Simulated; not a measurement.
# Bi2Se3, a composed functional: a self-consistent calculation at fixed positions

Program: an electronic-structure code (development build), plane waves with its own PAW datasets. The cell is a known structure type with other elements put in, then strained and with its atoms displaced. It was generated, and needn't be a real material.

## Input

Lengths are in Å, energies in eV and positions fractional. Keys for the starting density, mixing and convergence are left out.

```yaml
crystal:
  lattice:
    - [4.110383, 0.008041, -0.004059]
    - [-2.048228, 3.592653, -0.015372]
    - [-2.062295, 1.148217, 9.567412]
  atoms:
    - { symbol: Bi, position: [0.441459, 0.661618, 0.154429] }
    - { symbol: Bi, position: [0.596936, 0.433999, 0.808634] }
    - { symbol: Se, position: [0.152461, 0.757604, 0.641271] }
    - { symbol: Se, position: [0.732324, 0.22702, 0.341769] }
    - { symbol: Se, position: [0.059492, 0.071124, 0.996187] }
kpoints:
  mp_grid: { grid: [3, 3, 1], shift: [0, 0, 0] }
magnetization:
  spin_polarized: false
scf:
  occupations: { method: fermi_dirac }
hamiltonian:
  pseudopotentials: { kind: paw }
  xc:
    exchange: pbe
    correlation: pbe
    exx: { coeff: 0.143, omega: 0.109 }
basis:
  ecutwfc: 420
```

## Result

The hybrid ran on the mesh above. Its free energy and density were then corrected to a 5×5×2 mesh, by adding the change that a PBE run showed between the two meshes.

- Free energy: -41207.8857 eV per cell, -8241.5771 eV per atom (its zero depends on the PAW datasets)
- Valence electrons: 78
- k-points at the start of the run: 5
- Spin: not polarised

Electrons near each atom are the smooth valence density's integral over a sphere (radii in Å: Bi 1.40, Se 1.40). The spheres may overlap, only waves up to 11 Å⁻¹ are summed, and the values aren't ionic charges.

| Atom | Electrons |
|---|---|
| Bi 1 | 12.70 |
| Bi 2 | 12.70 |
| Se 3 | 14.90 |
| Se 4 | 14.85 |
| Se 5 | 15.16 |

Long-wave Fourier components of the smooth valence density, as its integral over the cell times exp(-iG·r), in electrons:

| h k l | d, Å | Re | Im |
|---|---|---|---|
| 0 0 1 | 9.571 | 10.0 | 0.84 |
| 0 0 2 | 4.785 | -7.07 | -3.07 |
| 0 1 0 | 3.573 | -0.12 | -1.02 |
| 1 0 0 | 3.545 | 0.70 | -0.41 |
| 1 -1 -1 | 3.534 | 6.41 | 1.53 |
| 0 1 1 | 3.481 | -5.45 | -7.69 |
| 1 0 -1 | 3.474 | -9.95 | -11.3 |
| 1 -1 0 | 3.461 | -3.08 | -4.86 |
| 0 1 -1 | 3.228 | 12.8 | 1.12 |
| 1 0 1 | 3.192 | 10.0 | 2.04 |
| 0 0 3 | 3.190 | 16.9 | -1.43 |
| 1 -1 -2 | 3.187 | 8.69 | 3.99 |
| 1 0 -2 | 3.044 | 41.2 | -4.70 |
| 0 1 2 | 3.035 | 45.3 | -2.22 |

This state isn't known to be the ground state.
